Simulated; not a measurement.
# Zn7F16, r2SCAN: a self-consistent calculation at fixed positions

Program: an electronic-structure code (development build), plane waves with its own PAW datasets. The cell is a crystal's, with a point defect. It was generated, and needn't be a real material.

## Input

Lengths are in Å, energies in eV and positions fractional. Keys for the starting density, mixing and convergence are left out.

```yaml
crystal:
  lattice:
    - [4.72279405, 4.72279405, 0.0]
    - [-4.72279405, 4.72279405, 0.0]
    - [0.0, 0.0, 6.23408814]
  atoms:
    - { symbol: Zn, position: [0.0, 0.0, 0.5] }
    - { symbol: Zn, position: [0.5, 0.5, 0.0] }
    - { symbol: Zn, position: [0.5, 0.5, 0.5] }
    - { symbol: Zn, position: [0.5, 0.0, 0.25] }
    - { symbol: Zn, position: [0.5, 0.0, 0.75] }
    - { symbol: Zn, position: [0.0, 0.5, 0.25] }
    - { symbol: Zn, position: [0.0, 0.5, 0.75] }
    - { symbol: F, position: [0.301888983, 0.0, 0.0], spin: 0.3333 }
    - { symbol: F, position: [0.304, 0.0, 0.5] }
    - { symbol: F, position: [0.804, 0.5, 0.0] }
    - { symbol: F, position: [0.804, 0.5, 0.5] }
    - { symbol: F, position: [0.698111017, 0.0, 0.0], spin: 0.3333 }
    - { symbol: F, position: [0.696, 0.0, 0.5] }
    - { symbol: F, position: [0.196, 0.5, 0.0] }
    - { symbol: F, position: [0.196, 0.5, 0.5] }
    - { symbol: F, position: [0.5, 0.696, 0.25] }
    - { symbol: F, position: [0.5, 0.696, 0.75] }
    - { symbol: F, position: [0.0, 0.194642251, 0.248268178], spin: 0.3333 }
    - { symbol: F, position: [0.0, 0.194642251, 0.751731822], spin: 0.3333 }
    - { symbol: F, position: [0.5, 0.304, 0.25] }
    - { symbol: F, position: [0.5, 0.304, 0.75] }
    - { symbol: F, position: [0.0, 0.805357749, 0.248268178], spin: 0.3333 }
    - { symbol: F, position: [0.0, 0.805357749, 0.751731822], spin: 0.3333 }
kpoints:
  mp_grid: { grid: [3, 3, 3], shift: [0.0, 0.0, 0.0] }
magnetization:
  spin_polarized: true
scf:
  occupations: { method: fermi_dirac, width: 0.0565 }
hamiltonian:
  pseudopotentials: { kind: paw }
  xc: r2scan
basis:
  ecutwfc: 500
```

## Result

- Free energy: -36242.1767 eV per cell, -1575.7468 eV per atom (its zero depends on the PAW datasets)
- Energy extrapolated to zero smearing: -36242.1306 eV per cell
- Valence electrons: 196
- k-points at the start of the run: 8
- Spin: collinear
- Total spin moment of the cell: about 2.0 μB

Electrons near each atom are the smooth valence density's integral over a sphere (radii in Å: Zn 1.40, F 0.96). The spheres may overlap, only waves up to 11 Å⁻¹ are summed, and the values aren't ionic charges. The spin moments are the program's own, from other spheres that don't overlap.

| Atom | Electrons | Spin moment, μB |
|---|---|---|
| Zn 1 | 11.45 | 0.14 |
| Zn 2 | 11.53 | 0.02 |
| Zn 3 | 11.55 | 0.02 |
| Zn 4 | 11.50 | 0.07 |
| Zn 5 | 11.50 | 0.07 |
| Zn 6 | 11.49 | 0.09 |
| Zn 7 | 11.49 | 0.09 |
| F 8 | 6.62 | 0.26 |
| F 9 | 6.75 | 0.04 |
| F 10 | 6.76 | 0.04 |
| F 11 | 6.76 | 0.03 |
| F 12 | 6.62 | 0.26 |
| F 13 | 6.75 | 0.04 |
| F 14 | 6.76 | 0.04 |
| F 15 | 6.76 | 0.03 |
| F 16 | 6.77 | 0.01 |
| F 17 | 6.77 | 0.01 |
| F 18 | 6.65 | 0.20 |
| F 19 | 6.65 | 0.20 |
| F 20 | 6.77 | 0.01 |
| F 21 | 6.77 | 0.01 |
| F 22 | 6.65 | 0.20 |
| F 23 | 6.65 | 0.20 |

Long-wave Fourier components of the smooth valence density, as its integral over the cell times exp(-iG·r), in electrons:

| h k l | d, Å | Re | Im |
|---|---|---|---|
| 0 1 0 | 6.679 | -10.5 | 0.00 |
| 1 0 0 | 6.679 | -10.5 | 0.00 |
| 0 0 1 | 6.234 | -10.2 | 0.00 |
| 1 1 0 | 4.723 | -9.45 | 0.00 |
| 1 -1 0 | 4.723 | -9.45 | 0.00 |
| 0 1 1 | 4.557 | -9.63 | 0.00 |
| 0 1 -1 | 4.557 | -9.63 | 0.00 |
| 1 0 1 | 4.557 | -9.30 | 0.00 |
| 1 0 -1 | 4.557 | -9.30 | 0.00 |
| 1 1 1 | 3.764 | -8.85 | 0.00 |
| 1 1 -1 | 3.764 | -8.85 | 0.00 |
| 1 -1 1 | 3.764 | -8.85 | 0.00 |
| 1 -1 -1 | 3.764 | -8.85 | 0.00 |
| 0 2 0 | 3.340 | 71.4 | 0.00 |

This state isn't known to be the ground state.
